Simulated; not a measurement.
# O7Sc2Ta2La, r2SCAN: a self-consistent calculation at fixed positions

Program: an electronic-structure code (development build), plane waves with its own PAW datasets. The cell is a known structure type with other elements put in, then strained and with its atoms displaced. It was generated, and needn't be a real material.

## Input

Lengths are in Å, energies in eV and positions fractional. Keys for the starting density, mixing and convergence are left out.

```yaml
crystal:
  lattice:
    - [-0.01504, 4.117192, -0.076847]
    - [4.118641, -0.01504, -0.088654]
    - [2.267383, 2.237945, -9.849559]
  atoms:
    - { symbol: O, position: [0.323539, 0.318856, 0.424616] }
    - { symbol: O, position: [0.727237, 0.716139, 0.567275] }
    - { symbol: O, position: [0.487442, 0.461508, 0.022174] }
    - { symbol: Sc, position: [0.77449, 0.220669, 0.496015] }
    - { symbol: Sc, position: [0.239821, 0.769068, 0.492086] }
    - { symbol: O, position: [0.595728, 0.110736, 0.81183] }
    - { symbol: O, position: [0.090886, 0.62666, 0.803439] }
    - { symbol: O, position: [0.410051, 0.917741, 0.190784] }
    - { symbol: O, position: [0.917175, 0.398564, 0.18035] }
    - { symbol: Ta, position: [0.418873, 0.381574, 0.231244] }
    - { symbol: Ta, position: [0.667007, 0.609049, 0.781059] }
    - { symbol: La, position: [0.987831, 0.984659, 0.00885] }
kpoints:
  mp_grid: { grid: [5, 5, 2], shift: [0.5, 0.5, 0.5] }
magnetization:
  spin_polarized: false
scf:
  occupations: { method: methfessel_paxton, width: 0.0482 }
  lower_state_search: "off"
hamiltonian:
  pseudopotentials: { kind: paw }
  xc: r2scan
basis:
  ecutwfc: 500
```

## Result

- Free energy: -34427.7652 eV per cell, -2868.9804 eV per atom (its zero depends on the PAW datasets)
- Energy extrapolated to zero smearing: -34427.7648 eV per cell
- Valence electrons: 101
- k-points at the start of the run: 25
- Spin: not polarised

Electrons near each atom are the smooth valence density's integral over a sphere (radii in Å: O 0.95, Sc 1.40, Ta 1.40, La 1.40). The spheres may overlap, only waves up to 11 Å⁻¹ are summed, and the values aren't ionic charges.

| Atom | Electrons |
|---|---|
| O 1 | 5.89 |
| O 2 | 5.82 |
| O 3 | 5.71 |
| Sc 4 | 9.99 |
| Sc 5 | 9.98 |
| O 6 | 5.73 |
| O 7 | 5.80 |
| O 8 | 5.73 |
| O 9 | 5.74 |
| Ta 10 | 11.66 |
| Ta 11 | 11.59 |
| La 12 | 8.03 |

Long-wave Fourier components of the smooth valence density, as its integral over the cell times exp(-iG·r), in electrons:

| h k l | d, Å | Re | Im |
|---|---|---|---|
| 0 0 1 | 9.755 | -2.99 | -2.39 |
| 0 0 2 | 4.877 | 2.35 | 0.04 |
| 0 1 1 | 4.063 | -16.4 | -0.85 |
| 1 0 1 | 4.058 | -16.0 | 5.25 |
| 1 0 0 | 3.996 | -11.9 | 3.68 |
| 0 1 0 | 3.992 | -11.9 | -0.82 |
| 0 1 2 | 3.549 | 13.9 | -0.01 |
| 1 0 2 | 3.539 | 13.9 | -2.40 |
| 1 0 -1 | 3.419 | 13.9 | -3.36 |
| 0 1 -1 | 3.411 | 13.1 | -1.63 |
| 0 0 3 | 3.252 | -30.3 | -4.79 |
| 1 -1 0 | 2.922 | -0.51 | -5.16 |
| 1 1 1 | 2.897 | -1.58 | -3.19 |
| 0 1 3 | 2.896 | 1.74 | 1.11 |

This state isn't known to be the ground state.
